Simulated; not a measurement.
# Au4In6Rb, a composed functional: a self-consistent calculation at fixed positions

Program: an electronic-structure code (development build), plane waves with its own PAW datasets. The cell is strained, with displaced atoms. It was generated, and needn't be a real material.

## Input

Lengths are in Å, energies in eV and positions fractional. Keys for the starting density, mixing and convergence are left out.

```yaml
crystal:
  lattice:
    - [7.884343, -0.087747, -0.02915]
    - [-4.018163, 7.019037, 0.062015]
    - [-0.016185, 0.030416, 4.452431]
  atoms:
    - { symbol: Au, position: [0.336481, 0.659108, 0.005936] }
    - { symbol: Au, position: [0.79667, 0.226816, 0.492993] }
    - { symbol: Au, position: [0.393445, 0.184565, 0.501157] }
    - { symbol: Au, position: [0.795024, 0.590336, 0.485531] }
    - { symbol: In, position: [0.209234, 0.822859, 0.508231] }
    - { symbol: In, position: [0.626858, 0.803076, 0.504602] }
    - { symbol: In, position: [0.21829, 0.4155, 0.444499] }
    - { symbol: In, position: [0.551703, 0.484661, 0.9758] }
    - { symbol: In, position: [0.942207, 0.4664, 0.023219] }
    - { symbol: In, position: [0.538113, 0.061572, 0.024013] }
    - { symbol: Rb, position: [0.003929, 0.014516, 0.994827] }
kpoints:
  mp_grid: { grid: [3, 3, 4], shift: [0.0, 0.5, 0.0] }
magnetization:
  spin_polarized: false
scf:
  occupations: { method: fermi_dirac }
  lower_state_search: "off"
hamiltonian:
  pseudopotentials: { kind: paw }
  xc: { exchange: r2scan, correlation: pbe }
basis:
  ecutwfc: 500
```

## Result

- Free energy: -89595.7067 eV per cell, -8145.0642 eV per atom (its zero depends on the PAW datasets)
- Energy extrapolated to zero smearing: -89595.6540 eV per cell
- Valence electrons: 163
- k-points at the start of the run: 19
- Spin: not polarised

Electrons near each atom are the smooth valence density's integral over a sphere (radii in Å: Au 1.40, In 1.40, Rb 1.40). The spheres may overlap, only waves up to 11 Å⁻¹ are summed, and the values aren't ionic charges.

| Atom | Electrons |
|---|---|
| Au 1 | 18.08 |
| Au 2 | 17.94 |
| Au 3 | 17.96 |
| Au 4 | 17.98 |
| In 5 | 11.52 |
| In 6 | 11.49 |
| In 7 | 11.54 |
| In 8 | 11.51 |
| In 9 | 11.54 |
| In 10 | 11.47 |
| Rb 11 | 7.53 |

Long-wave Fourier components of the smooth valence density, as its integral over the cell times exp(-iG·r), in electrons:

| h k l | d, Å | Re | Im |
|---|---|---|---|
| 0 1 0 | 6.973 | -20.1 | -2.31 |
| 1 -1 0 | 6.928 | -18.4 | -4.44 |
| 1 0 0 | 6.799 | -19.2 | 3.73 |
| 0 0 1 | 4.452 | -23.9 | -6.28 |
| 1 -2 0 | 4.043 | 1.98 | -9.86 |
| 1 1 0 | 3.966 | -1.24 | -5.66 |
| 2 -1 0 | 3.941 | 0.11 | -1.00 |
| 0 1 1 | 3.776 | -9.36 | 15.0 |
| 1 -1 -1 | 3.768 | -7.91 | 13.9 |
| 0 1 -1 | 3.730 | -4.87 | 8.78 |
| 1 0 1 | 3.725 | -6.24 | -13.3 |
| 1 0 -1 | 3.724 | -4.34 | -9.23 |
| 1 -1 1 | 3.724 | -2.46 | 20.3 |
| 0 2 0 | 3.487 | -2.27 | -19.9 |

This state isn't known to be the ground state.
